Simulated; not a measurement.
# Cr3Ce, r2SCAN: a self-consistent calculation at fixed positions

Program: an electronic-structure code (development build), plane waves with its own PAW datasets. The cell is a known structure type with other elements put in, at an estimated volume. It was generated, and needn't be a real material.

## Input

Lengths are in Å, energies in eV and positions fractional. Keys for the starting density, mixing and convergence are left out.

```yaml
crystal:
  lattice:
    - [0.0, 3.51613214, 3.51613214]
    - [3.51613214, 0.0, 3.51613214]
    - [3.51613214, 3.51613214, 0.0]
  atoms:
    - { symbol: Cr, position: [0.25, 0.25, 0.25] }
    - { symbol: Cr, position: [0.75, 0.75, 0.75] }
    - { symbol: Cr, position: [0.5, 0.5, 0.5] }
    - { symbol: Ce, position: [0.0, 0.0, 0.0] }
kpoints:
  mp_grid: { grid: [5, 5, 5], shift: [0.0, 0.0, 0.0] }
magnetization:
  spin_polarized: false
scf:
  occupations: { method: cold, width: 0.2539 }
  lower_state_search: standard
hamiltonian:
  pseudopotentials: { kind: paw }
  xc: r2scan
basis:
  ecutwfc: 500
```

## Result

- Free energy: -16730.9849 eV per cell, -4182.7462 eV per atom (its zero depends on the PAW datasets)
- Energy extrapolated to zero smearing: -16730.9891 eV per cell
- Valence electrons: 54
- k-points at the start of the run: 10
- Spin: not polarised

Electrons near each atom are the smooth valence density's integral over a sphere (radii in Å: Cr 1.40, Ce 1.40). The spheres may overlap, only waves up to 11 Å⁻¹ are summed, and the values aren't ionic charges.

| Atom | Electrons |
|---|---|
| Cr 1 | 12.94 |
| Cr 2 | 12.94 |
| Cr 3 | 12.81 |
| Ce 4 | 9.35 |

Long-wave Fourier components of the smooth valence density, as its integral over the cell times exp(-iG·r), in electrons:

| h k l | d, Å | Re | Im |
|---|---|---|---|
| 0 1 0 | 4.060 | -4.22 | 0.00 |
| 1 0 0 | 4.060 | -4.22 | 0.00 |
| 0 0 1 | 4.060 | -4.22 | 0.00 |
| 1 1 1 | 4.060 | -4.22 | 0.00 |
| 0 1 1 | 3.516 | -4.55 | 0.00 |
| 1 0 1 | 3.516 | -4.55 | 0.00 |
| 1 1 0 | 3.516 | -4.55 | 0.00 |
| 0 1 -1 | 2.486 | 27.2 | 0.00 |
| 1 0 -1 | 2.486 | 27.2 | 0.00 |
| 1 -1 0 | 2.486 | 27.2 | 0.00 |
| 1 2 1 | 2.486 | 27.2 | 0.00 |
| 2 1 1 | 2.486 | 27.2 | 0.00 |
| 1 1 2 | 2.486 | 27.2 | 0.00 |
| 0 1 2 | 2.120 | -5.02 | 0.00 |

This state isn't known to be the ground state.
